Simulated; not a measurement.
# Si2Ag2Ba, PBE: a self-consistent calculation at fixed positions

Program: an electronic-structure code (development build), plane waves with its own PAW datasets. The cell is a known structure type with other elements put in, then strained and with its atoms displaced. It was generated, and needn't be a real material.

## Input

Lengths are in Å, energies in eV and positions fractional. Keys for the starting density, mixing and convergence are left out.

```yaml
crystal:
  lattice:
    - [0.034104, 4.413333, -0.048891]
    - [4.48768, 0.034104, -0.113955]
    - [2.393881, 2.280776, -5.374189]
  atoms:
    - { symbol: Si, position: [0.401996, 0.362651, 0.22773] }
    - { symbol: Si, position: [0.596543, 0.611515, 0.752277] }
    - { symbol: Ag, position: [0.738772, 0.200748, 0.512595] }
    - { symbol: Ag, position: [0.258109, 0.777673, 0.486936] }
    - { symbol: Ba, position: [0.999796, 0.968351, 0.001251] }
kpoints:
  mp_grid: { grid: [5, 5, 4], shift: [0.0, 0.0, 0.0] }
magnetization:
  spin_polarized: false
scf:
  occupations: { method: gaussian, width: 0.2239 }
  lower_state_search: "off"
hamiltonian:
  pseudopotentials: { kind: paw }
  xc: pbe
basis:
  ecutwfc: 420
```

## Result

- Free energy: -22403.1445 eV per cell, -4480.6289 eV per atom (its zero depends on the PAW datasets)
- Energy extrapolated to zero smearing: -22403.1202 eV per cell
- Valence electrons: 56
- k-points at the start of the run: 51
- Spin: not polarised

Electrons near each atom are the smooth valence density's integral over a sphere (radii in Å: Si 1.40, Ag 1.40, Ba 1.40). The spheres may overlap, only waves up to 11 Å⁻¹ are summed, and the values aren't ionic charges.

| Atom | Electrons |
|---|---|
| Si 1 | 3.33 |
| Si 2 | 3.37 |
| Ag 3 | 18.22 |
| Ag 4 | 18.24 |
| Ba 5 | 7.45 |

Long-wave Fourier components of the smooth valence density, as its integral over the cell times exp(-iG·r), in electrons:

| h k l | d, Å | Re | Im |
|---|---|---|---|
| 0 0 1 | 5.287 | -25.6 | -0.08 |
| 0 1 1 | 4.204 | -2.61 | 0.26 |
| 1 0 1 | 4.103 | 2.19 | -0.22 |
| 0 1 0 | 4.055 | 9.54 | 1.31 |
| 1 0 0 | 4.041 | 0.18 | -0.03 |
| 1 1 1 | 3.168 | -19.4 | -0.94 |
| 1 -1 0 | 3.122 | -19.6 | 0.59 |
| 0 1 2 | 2.841 | 5.97 | 0.91 |
| 1 0 2 | 2.783 | 6.51 | 0.14 |
| 1 1 2 | 2.780 | 26.3 | 2.42 |
| 1 0 -1 | 2.726 | 6.86 | 0.01 |
| 1 -1 -1 | 2.712 | 26.2 | -1.94 |
| 0 1 -1 | 2.705 | -3.74 | 0.09 |
| 1 -1 1 | 2.665 | 24.6 | -1.79 |

This state isn't known to be the ground state.
